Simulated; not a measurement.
# Sm2CdSe2S6, PBEsol: a self-consistent calculation at fixed positions

Program: an electronic-structure code (development build), plane waves with its own PAW datasets. The cell is a known structure type with other elements put in, at an estimated volume. It was generated, and needn't be a real material.

## Input

Lengths are in Å, energies in eV and positions fractional. Keys for the starting density, mixing and convergence are left out.

```yaml
crystal:
  lattice:
    - [6.325088, 0.0, 0.0]
    - [-3.162544, 5.477687, 0.0]
    - [0.0, -3.651788, 7.011938]
  atoms:
    - { symbol: Sm, position: [0.80396, 0.60782, 0.41178] }
    - { symbol: Sm, position: [0.19604, 0.39218, 0.58822] }
    - { symbol: Cd, position: [0.0, 0.0, 0.0] }
    - { symbol: Se, position: [0.624, 0.2479, 0.8719] }
    - { symbol: Se, position: [0.376, 0.7521, 0.1281] }
    - { symbol: S, position: [0.74196, 0.01822, 0.76018] }
    - { symbol: S, position: [0.74196, 0.48392, 0.76018] }
    - { symbol: S, position: [0.27626, 0.01822, 0.76018] }
    - { symbol: S, position: [0.25804, 0.98178, 0.23982] }
    - { symbol: S, position: [0.72374, 0.98178, 0.23982] }
    - { symbol: S, position: [0.25804, 0.51608, 0.23982] }
kpoints:
  mp_grid: { grid: [4, 4, 3], shift: [0.0, 0.5, 0.0] }
magnetization:
  spin_polarized: false
scf:
  occupations: { method: fermi_dirac, width: 0.1229 }
  lower_state_search: "off"
hamiltonian:
  pseudopotentials: { kind: paw }
  xc: pbesol
basis:
  ecutwfc: 420
```

## Result

- Free energy: -40617.6834 eV per cell, -3692.5167 eV per atom (its zero depends on the PAW datasets)
- Energy extrapolated to zero smearing: -40616.5159 eV per cell
- Valence electrons: 120
- k-points at the start of the run: 24
- Spin: not polarised

Electrons near each atom are the smooth valence density's integral over a sphere (radii in Å: Sm 1.40, Cd 1.40, Se 1.40, S 1.32). The spheres may overlap, only waves up to 11 Å⁻¹ are summed, and the values aren't ionic charges.

| Atom | Electrons |
|---|---|
| Sm 1 | 13.65 |
| Sm 2 | 13.65 |
| Cd 3 | 18.88 |
| Se 4 | 16.76 |
| Se 5 | 16.76 |
| S 6 | 5.90 |
| S 7 | 5.90 |
| S 8 | 5.90 |
| S 9 | 5.90 |
| S 10 | 5.90 |
| S 11 | 5.90 |

Long-wave Fourier components of the smooth valence density, as its integral over the cell times exp(-iG·r), in electrons:

| h k l | d, Å | Re | Im |
|---|---|---|---|
| 0 0 1 | 7.012 | 17.0 | 0.00 |
| 1 -1 0 | 5.301 | 3.62 | 0.00 |
| 0 1 -1 | 5.301 | 3.65 | 0.00 |
| 1 0 0 | 5.301 | 3.65 | 0.00 |
| 0 1 0 | 4.858 | 7.05 | 0.00 |
| 1 0 -1 | 4.858 | 7.05 | 0.00 |
| 1 -1 1 | 4.858 | 7.05 | 0.00 |
| 1 -1 -1 | 3.794 | -11.9 | 0.00 |
| 0 1 -2 | 3.794 | -11.9 | 0.00 |
| 1 0 1 | 3.794 | -11.9 | 0.00 |
| 0 0 2 | 3.506 | 3.35 | 0.00 |
| 0 1 1 | 3.337 | 52.5 | 0.00 |
| 1 0 -2 | 3.337 | 52.5 | 0.00 |
| 1 -1 2 | 3.337 | 52.5 | 0.00 |

This state isn't known to be the ground state.
